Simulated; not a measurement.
# Cd2H4O4, PBEsol with spin-orbit coupling: a self-consistent calculation at fixed positions

Program: an electronic-structure code (development build), plane waves with its own PAW datasets. The cell comes from a database entry, at a slightly scaled volume.

## Input

Lengths are in Å, energies in eV and positions fractional. Keys for the starting density, mixing and convergence are left out.

```yaml
crystal:
  lattice:
    - [-0.089436, 0.0, 3.370227]
    - [5.609782, 0.0, 0.0]
    - [2.760173, 5.062571, 1.685114]
  atoms:
    - { symbol: Cd, position: [0.84746, 0.84746, 0.30508] }
    - { symbol: Cd, position: [0.15254, 0.15254, 0.69492] }
    - { symbol: H, position: [0.162532, 0.675914, 0.67609] }
    - { symbol: H, position: [0.838622, 0.352004, 0.32391] }
    - { symbol: H, position: [0.832, 0.5, 0.0] }
    - { symbol: O, position: [0.489, 0.115, 0.0] }
    - { symbol: O, position: [0.2154, 0.5994, 0.5592] }
    - { symbol: O, position: [0.7746, 0.1586, 0.4408] }
    - { symbol: H, position: [0.25, 0.666, 0.0] }
    - { symbol: O, position: [0.942, 0.687, 0.0] }
kpoints:
  mp_grid: { grid: [6, 4, 4], shift: [0.0, 0.0, 0.5] }
magnetization:
  noncollinear: true
  spin_orbit: true
scf:
  occupations: { method: fermi_dirac }
hamiltonian:
  pseudopotentials: { kind: paw_fr }
  xc: pbesol
basis:
  ecutwfc: 420
```

## Result

- Free energy: -18677.4280 eV per cell, -1867.7428 eV per atom (its zero depends on the PAW datasets)
- Energy extrapolated to zero smearing: -18677.4237 eV per cell
- Valence electrons: 68
- k-points at the start of the run: 48
- Spin: spinor wavefunctions, with every site's spin moment under 0.01 μB

Electrons near each atom are the smooth valence density's integral over a sphere (radii in Å: Cd 1.40, H 0.66, O 0.95). The spheres may overlap, only waves up to 11 Å⁻¹ are summed, and the values aren't ionic charges.

| Atom | Electrons |
|---|---|
| Cd 1 | 18.80 |
| Cd 2 | 18.80 |
| H 3 | 1.09 |
| H 4 | 1.09 |
| H 5 | 0.74 |
| O 6 | 5.49 |
| O 7 | 5.83 |
| O 8 | 5.83 |
| H 9 | 0.85 |
| O 10 | 5.84 |

Long-wave Fourier components of the smooth valence density, as its integral over the cell times exp(-iG·r), in electrons:

| h k l | d, Å | Re | Im |
|---|---|---|---|
| 0 0 1 | 5.063 | -10.0 | 0.00 |
| 0 1 0 | 4.906 | 18.2 | 0.47 |
| 0 1 1 | 4.906 | 18.2 | 0.47 |
| 1 0 1 | 3.198 | 18.3 | 1.30 |
| 1 0 0 | 3.198 | 18.3 | 1.30 |
| 1 -1 0 | 2.923 | 14.9 | -1.97 |
| 0 1 2 | 2.892 | -20.1 | 4.66 |
| 0 1 -1 | 2.892 | -20.1 | 4.66 |
| 1 1 1 | 2.855 | 12.6 | -0.39 |
| 0 2 1 | 2.804 | 24.9 | 0.96 |
| 1 -1 1 | 2.531 | -5.62 | -11.7 |
| 1 -1 -1 | 2.531 | -5.62 | -11.7 |
| 0 0 2 | 2.531 | -4.39 | 0.00 |
| 1 1 0 | 2.487 | -8.07 | 10.1 |

This state isn't known to be the ground state.
